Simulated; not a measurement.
# Cu2Se2, PBE +U: a self-consistent calculation at fixed positions

Program: an electronic-structure code (development build), plane waves with its own PAW datasets. The cell is a known structure type with other elements put in, at an estimated volume. It was generated, and needn't be a real material.

## Input

Lengths are in Å, energies in eV and positions fractional. Keys for the starting density, mixing and convergence are left out.

```yaml
crystal:
  lattice:
    - [2.60010882, 2.60010882, 0.0]
    - [-2.60010882, 2.60010882, 0.0]
    - [0.0, 0.0, 5.20021763]
  atoms:
    - { symbol: Cu, position: [0.0, 0.0, 0.0], spin: 1.0 }
    - { symbol: Cu, position: [0.5, 0.5, 0.5], spin: 1.0 }
    - { symbol: Se, position: [0.0, 0.0, 0.5] }
    - { symbol: Se, position: [0.5, 0.5, 0.0] }
kpoints:
  mp_grid: { grid: [5, 5, 4], shift: [0.0, 0.0, 0.0] }
magnetization:
  spin_polarized: true
scf:
  occupations: { method: fermi_dirac }
hamiltonian:
  pseudopotentials: { kind: paw }
  xc: pbe
  hubbard:
    projectors: all-electron-ortho-atomic
    sites: [{ species: Cu, l: d, u_eff: 6.42 }]
basis:
  ecutwfc: 420
```

## Result

- Free energy: -24187.2442 eV per cell, -6046.8110 eV per atom (its zero depends on the PAW datasets)
- Energy extrapolated to zero smearing: -24187.2180 eV per cell
- Valence electrons: 70
- k-points at the start of the run: 18
- Spin: collinear, with every site's spin moment under 0.01 μB

Electrons near each atom are the smooth valence density's integral over a sphere (radii in Å: Cu 1.40, Se 1.40). The spheres may overlap, only waves up to 11 Å⁻¹ are summed, and the values aren't ionic charges.

| Atom | Electrons |
|---|---|
| Cu 1 | 18.42 |
| Cu 2 | 18.42 |
| Se 3 | 14.96 |
| Se 4 | 14.96 |

Long-wave Fourier components of the smooth valence density, as the integral over the cell of the density times exp(-iG·r), in electrons:

| h k l | d, Å | Re | Im |
|---|---|---|---|
| 0 1 1 | 3.002 | 7.50 | 0.00 |
| 0 1 -1 | 3.002 | 7.50 | 0.00 |
| 1 0 1 | 3.002 | 7.50 | 0.00 |
| 1 0 -1 | 3.002 | 7.50 | 0.00 |
| 1 1 0 | 2.600 | 46.7 | 0.00 |
| 1 -1 0 | 2.600 | 46.7 | 0.00 |
| 0 0 2 | 2.600 | 46.7 | 0.00 |
| 0 2 0 | 1.839 | 35.6 | 0.00 |
| 2 0 0 | 1.839 | 35.6 | 0.00 |
| 1 1 2 | 1.839 | 35.6 | 0.00 |
| 1 1 -2 | 1.839 | 35.6 | 0.00 |
| 1 -1 2 | 1.839 | 35.6 | 0.00 |
| 1 -1 -2 | 1.839 | 35.6 | 0.00 |
| 1 2 1 | 1.568 | 6.34 | 0.00 |

This state isn't known to be the ground state.
